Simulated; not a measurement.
# Li6B6O12, a composed functional: a self-consistent calculation at fixed positions

Program: an electronic-structure code (development build), plane waves with its own PAW datasets. The cell is a slab in vacuum. It was generated, and needn't be a real material.

## Input

Lengths are in Å, energies in eV and positions fractional. Keys for the starting density, mixing and convergence are left out.

```yaml
crystal:
  lattice:
    - [4.121332, 0.0, 0.0]
    - [-0.032155, -4.077558, 0.0]
    - [0.0, 0.0, 25.82485618]
  atoms:
    - { symbol: Li, position: [0.971344, 0.929449, 0.42301646] }
    - { symbol: Li, position: [0.487609, 0.415686, 0.54650085] }
    - { symbol: Li, position: [0.003584, 0.914801, 0.67016771] }
    - { symbol: Li, position: [0.959834, 0.44123, 0.359666] }
    - { symbol: Li, position: [0.46604, 0.928595, 0.48644439] }
    - { symbol: Li, position: [0.987536, 0.419128, 0.60693172] }
    - { symbol: B, position: [0.463171, 0.428914, 0.42326607] }
    - { symbol: B, position: [0.987399, 0.935239, 0.54939462] }
    - { symbol: B, position: [0.519774, 0.411551, 0.67085974] }
    - { symbol: B, position: [0.455124, 0.940945, 0.36304521] }
    - { symbol: B, position: [0.958199, 0.409504, 0.48778885] }
    - { symbol: B, position: [0.500848, 0.941368, 0.60958535] }
    - { symbol: O, position: [0.612212, 0.688926, 0.39382056] }
    - { symbol: O, position: [0.136282, 0.176861, 0.51547848] }
    - { symbol: O, position: [0.65537, 0.67354, 0.64144435] }
    - { symbol: O, position: [0.182519, 0.778697, 0.32914027] }
    - { symbol: O, position: [0.72463, 0.277106, 0.45356371] }
    - { symbol: O, position: [0.232047, 0.763052, 0.57886854] }
    - { symbol: O, position: [0.295264, 0.184136, 0.39445577] }
    - { symbol: O, position: [0.81506, 0.670923, 0.51650102] }
    - { symbol: O, position: [0.336585, 0.170051, 0.63875371] }
    - { symbol: O, position: [0.688483, 0.088566, 0.33304711] }
    - { symbol: O, position: [0.220603, 0.584368, 0.45362224] }
    - { symbol: O, position: [0.73592, 0.071286, 0.57833919] }
kpoints:
  mp_grid: { grid: [5, 5, 1], shift: [0.0, 0.0, 0.0] }
magnetization:
  spin_polarized: false
scf:
  occupations: { method: gaussian, width: 0.0372 }
  lower_state_search: "off"
hamiltonian:
  pseudopotentials: { kind: paw }
  xc: { exchange: { rpbe: 0.89, pbe: 0.11 }, correlation: lyp }
efield:
  axis: 3
  dipole_correction: true
basis:
  ecutwfc: 420
```

## Result

- Free energy: -9025.0417 eV per cell, -376.0434 eV per atom (its zero depends on the PAW datasets)
- Energy extrapolated to zero smearing: -9025.0384 eV per cell
- Valence electrons: 108
- k-points at the start of the run: 13
- Spin: not polarised

Electrons near each atom are the smooth valence density's integral over a sphere (radii in Å: Li 1.40, B 1.15, O 0.95). The spheres may overlap, only waves up to 11 Å⁻¹ are summed, and the values aren't ionic charges.

| Atom | Electrons |
|---|---|
| Li 1 | 4.20 |
| Li 2 | 4.11 |
| Li 3 | 3.23 |
| Li 4 | 3.95 |
| Li 5 | 4.06 |
| Li 6 | 4.12 |
| B 7 | 5.54 |
| B 8 | 5.32 |
| B 9 | 3.72 |
| B 10 | 5.34 |
| B 11 | 5.46 |
| B 12 | 5.50 |
| O 13 | 6.05 |
| O 14 | 6.11 |
| O 15 | 6.01 |
| O 16 | 5.49 |
| O 17 | 6.08 |
| O 18 | 6.02 |
| O 19 | 6.08 |
| O 20 | 6.04 |
| O 21 | 6.07 |
| O 22 | 5.64 |
| O 23 | 6.04 |
| O 24 | 6.18 |

Long-wave Fourier components of the smooth valence density, as its integral over the cell times exp(-iG·r), in electrons:

| h k l | d, Å | Re | Im |
|---|---|---|---|
| 0 0 1 | 25.825 | -84.7 | -2.32 |
| 0 0 2 | 12.912 | 33.0 | 1.94 |
| 0 0 3 | 8.608 | 10.1 | 0.77 |
| 0 0 4 | 6.456 | -21.4 | -2.56 |
| 0 0 5 | 5.165 | 7.78 | 0.98 |
| 0 0 6 | 4.304 | 7.53 | 2.34 |
| 1 0 0 | 4.121 | -4.45 | -0.34 |
| 0 1 0 | 4.078 | 5.13 | 2.03 |
| 1 0 1 | 4.070 | 0.47 | -0.65 |
| 1 0 -1 | 4.070 | 3.07 | 1.05 |
| 0 1 1 | 4.028 | -1.89 | -1.30 |
| 0 1 -1 | 4.028 | -2.46 | 0.07 |
| 1 0 2 | 3.926 | 6.05 | -0.32 |
| 1 0 -2 | 3.926 | 2.73 | 0.74 |

This state isn't known to be the ground state.
